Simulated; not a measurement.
# Se4Cl4Hg6, a composed functional: a self-consistent calculation at fixed positions

Program: an electronic-structure code (development build), plane waves with its own PAW datasets. The cell matches entry 1538505 of the Crystallography Open Database, at 1.018 times its volume per atom.

## Input

Lengths are in Å, energies in eV and positions fractional. Keys for the starting density, mixing and convergence are left out.

```yaml
crystal:
  lattice:
    - [-4.557361, 4.557361, 4.557361]
    - [4.557361, -4.557361, 4.557361]
    - [4.557361, 4.557361, -4.557361]
  atoms:
    - { symbol: Se, position: [0.548, 0.548, 0.548] }
    - { symbol: Se, position: [0.5, 0.0, 0.952] }
    - { symbol: Se, position: [0.952, 0.5, 0.0] }
    - { symbol: Se, position: [0.0, 0.952, 0.5] }
    - { symbol: Cl, position: [0.028, 0.028, 0.028] }
    - { symbol: Cl, position: [0.5, 0.0, 0.472] }
    - { symbol: Cl, position: [0.472, 0.5, 0.0] }
    - { symbol: Cl, position: [0.0, 0.472, 0.5] }
    - { symbol: Hg, position: [0.25, 0.555, 0.305] }
    - { symbol: Hg, position: [0.75, 0.945, 0.195] }
    - { symbol: Hg, position: [0.305, 0.25, 0.555] }
    - { symbol: Hg, position: [0.195, 0.75, 0.945] }
    - { symbol: Hg, position: [0.555, 0.305, 0.25] }
    - { symbol: Hg, position: [0.945, 0.195, 0.75] }
kpoints:
  mp_grid: { grid: [3, 3, 3], shift: [0.5, 0.5, 0.5] }
magnetization:
  spin_polarized: false
scf:
  occupations: { method: fermi_dirac }
  lower_state_search: "off"
hamiltonian:
  pseudopotentials: { kind: paw }
  xc:
    exchange: { pbe: { weight: 1.0, kappa: 0.888, mu: 0.2213 } }
    correlation: pbe
basis:
  ecutwfc: 420
```

## Result

- Free energy: -109127.4264 eV per cell, -7794.8162 eV per atom (its zero depends on the PAW datasets)
- Energy extrapolated to zero smearing: -109127.4264 eV per cell
- Valence electrons: 212
- k-points at the start of the run: 4
- Spin: not polarised

Electrons near each atom are the smooth valence density's integral over a sphere (radii in Å: Se 1.40, Cl 1.28, Hg 1.40). The spheres may overlap, only waves up to 11 Å⁻¹ are summed, and the values aren't ionic charges.

| Atom | Electrons |
|---|---|
| Se 1 | 15.05 |
| Se 2 | 15.05 |
| Se 3 | 15.05 |
| Se 4 | 15.05 |
| Cl 5 | 6.17 |
| Cl 6 | 6.17 |
| Cl 7 | 6.17 |
| Cl 8 | 6.17 |
| Hg 9 | 18.57 |
| Hg 10 | 18.57 |
| Hg 11 | 18.57 |
| Hg 12 | 18.57 |
| Hg 13 | 18.57 |
| Hg 14 | 18.57 |

Long-wave Fourier components of the smooth valence density, as its integral over the cell times exp(-iG·r), in electrons:

| h k l | d, Å | Re | Im |
|---|---|---|---|
| 0 0 1 | 6.445 | 0.00 | -15.0 |
| 0 1 0 | 6.445 | 0.00 | -15.0 |
| 0 1 -1 | 6.445 | 0.00 | 15.0 |
| 1 0 0 | 6.445 | 0.00 | -15.0 |
| 1 0 -1 | 6.445 | 0.00 | -15.0 |
| 1 -1 0 | 6.445 | 0.00 | 15.0 |
| 1 1 -1 | 4.557 | -54.5 | 0.00 |
| 1 -1 1 | 4.557 | -54.5 | 0.00 |
| 1 -1 -1 | 4.557 | -54.5 | 0.00 |
| 0 1 1 | 3.721 | 15.9 | 28.6 |
| 0 1 -2 | 3.721 | 15.9 | 28.6 |
| 0 2 -1 | 3.721 | -15.9 | 28.6 |
| 1 0 1 | 3.721 | 15.9 | 28.6 |
| 1 0 -2 | 3.721 | -15.9 | -28.6 |

This state isn't known to be the ground state.
